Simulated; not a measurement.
# Ir4Na4O8, a composed functional: a self-consistent calculation at fixed positions

Program: an electronic-structure code (development build), plane waves with its own PAW datasets. The cell is a known structure type with other elements put in, then strained and with its atoms displaced. It was generated, and needn't be a real material.

## Input

Lengths are in Å, energies in eV and positions fractional. Keys for the starting density, mixing and convergence are left out.

```yaml
crystal:
  lattice:
    - [5.752724, -0.049511, -0.011982]
    - [-0.062291, 7.282064, -0.03012]
    - [-0.011359, -0.022695, 5.443039]
  atoms:
    - { symbol: Ir, position: [0.028229, 0.128073, 0.975095] }
    - { symbol: Ir, position: [0.914797, 0.862428, 0.501796] }
    - { symbol: Ir, position: [0.438912, 0.633816, 0.477269] }
    - { symbol: Ir, position: [0.527222, 0.375599, 0.010321] }
    - { symbol: Na, position: [0.391278, 0.122032, 0.513648] }
    - { symbol: Na, position: [0.63779, 0.843608, 0.959098] }
    - { symbol: Na, position: [0.064324, 0.638614, 0.008167] }
    - { symbol: Na, position: [0.896996, 0.362277, 0.511442] }
    - { symbol: O, position: [0.083581, 0.090549, 0.332812] }
    - { symbol: O, position: [0.947575, 0.891178, 0.824555] }
    - { symbol: O, position: [0.438834, 0.601621, 0.790043] }
    - { symbol: O, position: [0.528788, 0.437367, 0.338162] }
    - { symbol: O, position: [0.367323, 0.133677, 0.893858] }
    - { symbol: O, position: [0.636406, 0.878412, 0.408246] }
    - { symbol: O, position: [0.15541, 0.623124, 0.435269] }
    - { symbol: O, position: [0.906595, 0.361048, 0.878706] }
kpoints:
  mp_grid: { grid: [3, 3, 4], shift: [0.5, 0.0, 0.0] }
magnetization:
  spin_polarized: false
scf:
  occupations: { method: fermi_dirac }
  lower_state_search: "off"
hamiltonian:
  pseudopotentials: { kind: paw }
  xc: { exchange: { rpbe: 0.68, slater: 0.32 }, correlation: pbe }
basis:
  ecutwfc: 420
```

## Result

- Free energy: -57707.3442 eV per cell, -3606.7090 eV per atom (its zero depends on the PAW datasets)
- Energy extrapolated to zero smearing: -57707.1754 eV per cell
- Valence electrons: 152
- k-points at the start of the run: 19
- Spin: not polarised

Electrons near each atom are the smooth valence density's integral over a sphere (radii in Å: Ir 1.40, Na 1.40, O 0.95). The spheres may overlap, only waves up to 11 Å⁻¹ are summed, and the values aren't ionic charges.

| Atom | Electrons |
|---|---|
| Ir 1 | 16.29 |
| Ir 2 | 17.02 |
| Ir 3 | 17.99 |
| Ir 4 | 16.14 |
| Na 5 | 8.67 |
| Na 6 | 8.66 |
| Na 7 | 8.43 |
| Na 8 | 8.55 |
| O 9 | 5.61 |
| O 10 | 5.88 |
| O 11 | 5.85 |
| O 12 | 5.98 |
| O 13 | 5.61 |
| O 14 | 5.86 |
| O 15 | 5.92 |
| O 16 | 5.62 |

Long-wave Fourier components of the smooth valence density, as its integral over the cell times exp(-iG·r), in electrons:

| h k l | d, Å | Re | Im |
|---|---|---|---|
| 0 1 0 | 7.281 | -1.07 | 3.31 |
| 1 0 0 | 5.752 | 1.33 | 1.10 |
| 0 0 1 | 5.443 | -3.19 | 5.13 |
| 1 -1 0 | 4.552 | 30.0 | 5.56 |
| 1 1 0 | 4.476 | 19.1 | 3.22 |
| 0 1 -1 | 4.377 | -0.07 | -26.1 |
| 0 1 1 | 4.342 | 0.14 | -18.6 |
| 1 0 -1 | 3.962 | 6.28 | -2.67 |
| 1 0 1 | 3.945 | 2.19 | 6.11 |
| 0 2 0 | 3.640 | -1.33 | -1.60 |
| 1 -1 1 | 3.495 | 2.62 | -8.07 |
| 1 -1 -1 | 3.489 | 4.68 | -5.17 |
| 1 1 -1 | 3.472 | -2.15 | 2.21 |
| 1 1 1 | 3.443 | 2.12 | -4.99 |

This state isn't known to be the ground state.
